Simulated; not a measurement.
# O2H2, PBE: a self-consistent calculation at fixed positions

Program: an electronic-structure code (development build), plane waves with its own PAW datasets. The system is an isolated atom, molecule or cluster in a periodic box.

## Input

Lengths are in Å, energies in eV and positions fractional. Keys for the starting density, mixing and convergence are left out.

```yaml
crystal:
  lattice:
    - [12.12774, 0.0, 0.0]
    - [0.0, 13.135187, 0.0]
    - [0.0, 0.0, 11.982937]
  atoms:
    - { symbol: O, position: [0.50481528, 0.44671863, 0.50279632] }
    - { symbol: O, position: [0.50720652, 0.54620454, 0.48029516] }
    - { symbol: H, position: [0.453126463, 0.41837241, 0.458602062] }
    - { symbol: H, position: [0.546873537, 0.58162759, 0.541397938] }
kpoints:
  mp_grid: { grid: [1, 1, 1], shift: [0.0, 0.0, 0.0] }
magnetization:
  spin_polarized: false
scf:
  occupations: { method: fermi_dirac, width: 0.0174 }
  lower_state_search: "off"
hamiltonian:
  pseudopotentials: { kind: paw }
  xc: pbe
basis:
  ecutwfc: 420
```

## Result

- Free energy: -1162.5861 eV per cell, -290.6465 eV per atom (its zero depends on the PAW datasets)
- Energy extrapolated to zero smearing: -1162.5861 eV per cell
- Valence electrons: 14
- k-points at the start of the run: 1
- Spin: not polarised

Electrons near each atom are the smooth valence density's integral over a sphere (radii in Å: O 0.95, H 0.66). The spheres may overlap, only waves up to 11 Å⁻¹ are summed, and the values aren't ionic charges.

| Atom | Electrons |
|---|---|
| O 1 | 6.09 |
| O 2 | 6.00 |
| H 3 | 1.24 |
| H 4 | 0.99 |

Long-wave Fourier components of the smooth valence density, as its integral over the cell times exp(-iG·r), in electrons:

| h k l | d, Å | Re | Im |
|---|---|---|---|
| 0 1 0 | 13.135 | -12.9 | -0.26 |
| 1 0 0 | 12.128 | -13.6 | 0.47 |
| 0 0 1 | 11.983 | -13.6 | -0.65 |
| 1 1 0 | 8.911 | 12.4 | -0.18 |
| 1 -1 0 | 8.911 | 12.7 | -0.70 |
| 0 1 1 | 8.853 | 12.7 | 0.88 |
| 0 1 -1 | 8.853 | 12.4 | -0.34 |
| 1 0 1 | 8.524 | 13.1 | 0.18 |
| 1 0 -1 | 8.524 | 13.2 | -1.09 |
| 1 1 1 | 7.150 | -12.1 | -0.43 |
| 1 1 -1 | 7.150 | -11.9 | 0.75 |
| 1 -1 1 | 7.150 | -12.2 | 0.08 |
| 1 -1 -1 | 7.150 | -12.5 | 1.30 |
| 0 2 0 | 6.568 | 10.1 | 0.42 |

This state isn't known to be the ground state.
